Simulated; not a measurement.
# Hg16I8O8Br, r2SCAN: a self-consistent calculation at fixed positions

Program: an electronic-structure code (development build), plane waves with its own PAW datasets. The cell is a crystal's, with a point defect. It was generated, and needn't be a real material.

## Input

Lengths are in Å, energies in eV and positions fractional. Keys for the starting density, mixing and convergence are left out.

```yaml
crystal:
  lattice:
    - [-0.075285, 7.243319, 0.080795]
    - [7.667741, -3.626067, 6.628723]
    - [10.548552, -3.807088, -6.845265]
  atoms:
    - { symbol: Hg, position: [0.7636, 0.554011, 0.31007] }
    - { symbol: Hg, position: [0.782329, 0.030639, 0.822916] }
    - { symbol: Hg, position: [0.915174, 0.724679, 0.426127] }
    - { symbol: Hg, position: [0.893426, 0.213006, 0.946376] }
    - { symbol: Hg, position: [0.248182, 0.952808, 0.178768] }
    - { symbol: Hg, position: [0.217156, 0.46028, 0.679515] }
    - { symbol: Hg, position: [0.069911, 0.80893, 0.081762] }
    - { symbol: Hg, position: [0.099618, 0.274323, 0.58564] }
    - { symbol: Hg, position: [0.384459, 0.862289, 0.641498] }
    - { symbol: Hg, position: [0.308982, 0.361273, 0.13437] }
    - { symbol: Hg, position: [0.843897, 0.914586, 0.59018] }
    - { symbol: Hg, position: [0.833934, 0.408243, 0.100181] }
    - { symbol: Hg, position: [0.683678, 0.649473, 0.872683] }
    - { symbol: Hg, position: [0.64937, 0.147566, 0.343958] }
    - { symbol: Hg, position: [0.146752, 0.609862, 0.866345] }
    - { symbol: Hg, position: [0.129429, 0.082471, 0.401952] }
    - { symbol: I, position: [0.434702, 0.77997, 0.455858] }
    - { symbol: I, position: [0.448119, 0.285177, 0.954821] }
    - { symbol: I, position: [0.183488, 0.989432, 0.797449] }
    - { symbol: I, position: [0.178022, 0.457977, 0.299025] }
    - { symbol: I, position: [0.517878, 0.701362, 0.055156] }
    - { symbol: I, position: [0.554752, 0.217731, 0.549513] }
    - { symbol: I, position: [0.777682, 0.525382, 0.689672] }
    - { symbol: I, position: [0.783809, 0.018675, 0.193188] }
    - { symbol: O, position: [0.679302, 0.891686, 0.726492] }
    - { symbol: O, position: [0.634189, 0.37169, 0.221961] }
    - { symbol: O, position: [0.037847, 0.856888, 0.541908] }
    - { symbol: O, position: [0.065866, 0.381101, 0.045779] }
    - { symbol: O, position: [0.341282, 0.614939, 0.770126] }
    - { symbol: O, position: [0.351433, 0.130823, 0.271218] }
    - { symbol: O, position: [0.973715, 0.637594, 0.957758] }
    - { symbol: O, position: [0.902058, 0.119993, 0.475567] }
    - { symbol: Br, position: [0.460581, 0.22576, 0.753185] }
kpoints:
  mp_grid: { grid: [3, 2, 2], shift: [0.5, 0.5, 0.5] }
magnetization:
  spin_polarized: false
scf:
  occupations: { method: methfessel_paxton, width: 0.0776 }
  lower_state_search: "off"
hamiltonian:
  pseudopotentials: { kind: paw }
  xc: r2scan
basis:
  ecutwfc: 500
```

## Result

- Free energy: -288792.9422 eV per cell, -8751.3013 eV per atom (its zero depends on the PAW datasets)
- Energy extrapolated to zero smearing: -288792.9413 eV per cell
- Valence electrons: 511
- k-points at the start of the run: 6
- Spin: not polarised

Electrons near each atom are the smooth valence density's integral over a sphere (radii in Å: Hg 1.40, I 1.40, O 0.95, Br 1.40). The spheres may overlap, only waves up to 11 Å⁻¹ are summed, and the values aren't ionic charges.

| Atom | Electrons |
|---|---|
| Hg 1 | 18.48 |
| Hg 2 | 18.55 |
| Hg 3 | 18.53 |
| Hg 4 | 18.45 |
| Hg 5 | 18.82 |
| Hg 6 | 18.59 |
| Hg 7 | 18.81 |
| Hg 8 | 18.54 |
| Hg 9 | 18.49 |
| Hg 10 | 18.86 |
| Hg 11 | 18.61 |
| Hg 12 | 18.46 |
| Hg 13 | 18.46 |
| Hg 14 | 18.60 |
| Hg 15 | 18.52 |
| Hg 16 | 18.35 |
| I 17 | 15.07 |
| I 18 | 15.08 |
| I 19 | 15.06 |
| I 20 | 15.07 |
| I 21 | 15.05 |
| I 22 | 15.06 |
| I 23 | 15.05 |
| I 24 | 15.05 |
| O 25 | 5.60 |
| O 26 | 5.50 |
| O 27 | 5.57 |
| O 28 | 5.73 |
| O 29 | 5.54 |
| O 30 | 5.51 |
| O 31 | 5.55 |
| O 32 | 5.57 |
| Br 33 | 6.12 |

Long-wave Fourier components of the smooth valence density, as its integral over the cell times exp(-iG·r), in electrons:

| h k l | d, Å | Re | Im |
|---|---|---|---|
| 0 0 1 | 12.037 | 1.85 | 4.66 |
| 0 1 0 | 9.745 | 7.59 | -4.28 |
| 0 1 1 | 8.855 | -68.8 | -3.69 |
| 1 -1 -1 | 6.739 | 33.6 | -7.56 |
| 0 1 -1 | 6.725 | -19.2 | -3.68 |
| 1 0 0 | 6.666 | 37.3 | 4.85 |
| 1 0 -1 | 6.436 | -2.64 | 3.31 |
| 1 -1 0 | 6.317 | 6.05 | -1.78 |
| 0 0 2 | 6.018 | -5.09 | -13.3 |
| 0 1 2 | 5.895 | -2.49 | 4.76 |
| 1 -1 -2 | 5.523 | -3.48 | 3.76 |
| 1 0 1 | 5.371 | 3.86 | -1.36 |
| 1 0 -2 | 5.026 | 58.5 | 1.90 |
| 0 2 1 | 5.021 | 9.60 | 0.48 |

This state isn't known to be the ground state.
